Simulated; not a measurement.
# Be2Se, a composed functional with spin-orbit coupling: a self-consistent calculation at fixed positions

Program: an electronic-structure code (development build), plane waves with its own PAW datasets. The cell is a known structure type with other elements put in, at an estimated volume. It was generated, and needn't be a real material.

## Input

Lengths are in Å, energies in eV and positions fractional. Keys for the starting density, mixing and convergence are left out.

```yaml
crystal:
  lattice:
    - [0.0, 3.110351, 3.110351]
    - [3.110351, 0.0, 3.110351]
    - [3.110351, 3.110351, 0.0]
  atoms:
    - { symbol: Be, position: [0.25, 0.25, 0.25] }
    - { symbol: Be, position: [0.75, 0.75, 0.75] }
    - { symbol: Se, position: [0.0, 0.0, 0.0] }
kpoints:
  mp_grid: { grid: [3, 3, 3], shift: [0, 0, 0] }
magnetization:
  noncollinear: true
  spin_orbit: true
scf:
  occupations: { method: fermi_dirac, width: 0.1461 }
hamiltonian:
  pseudopotentials: { kind: paw_fr }
  xc:
    exchange: hjs_pbesol
    correlation: pbesol
    exx: { coeff: 0.217, omega: 0.233 }
basis:
  ecutwfc: 420
```

## Result

The hybrid ran on the mesh above. Its free energy and density were then corrected to a 5×5×5 mesh, by adding the change that a PBEsol run showed between the two meshes.

- Free energy: -5615.0810 eV per cell, -1871.6937 eV per atom (its zero depends on the PAW datasets)
- Valence electrons: 20
- k-points at the start of the run: 4
- Spin: spinor wavefunctions, with every site's spin moment under 0.01 μB

Electrons near each atom are the smooth valence density's integral over a sphere (radii in Å: Be 1.31, Se 1.40). The spheres may overlap, only waves up to 11 Å⁻¹ are summed, and the values aren't ionic charges.

| Atom | Electrons |
|---|---|
| Be 1 | 1.24 |
| Be 2 | 1.24 |
| Se 3 | 14.88 |

Long-wave Fourier components of the smooth valence density, as its integral over the cell times exp(-iG·r), in electrons:

| h k l | d, Å | Re | Im |
|---|---|---|---|
| 0 0 1 | 3.591 | 12.0 | 0.00 |
| 0 1 0 | 3.591 | 12.0 | 0.00 |
| 1 0 0 | 3.591 | 12.0 | 0.00 |
| 1 1 1 | 3.591 | 12.0 | 0.00 |
| 0 1 1 | 3.110 | 10.2 | 0.00 |
| 1 0 1 | 3.110 | 10.2 | 0.00 |
| 1 1 0 | 3.110 | 10.2 | 0.00 |
| 0 1 -1 | 2.199 | 8.59 | 0.00 |
| 1 0 -1 | 2.199 | 8.59 | 0.00 |
| 1 1 2 | 2.199 | 8.59 | 0.00 |
| 1 -1 0 | 2.199 | 8.59 | 0.00 |
| 1 2 1 | 2.199 | 8.59 | 0.00 |
| 2 1 1 | 2.199 | 8.59 | 0.00 |
| 0 1 2 | 1.876 | 7.23 | 0.00 |

This state isn't known to be the ground state.
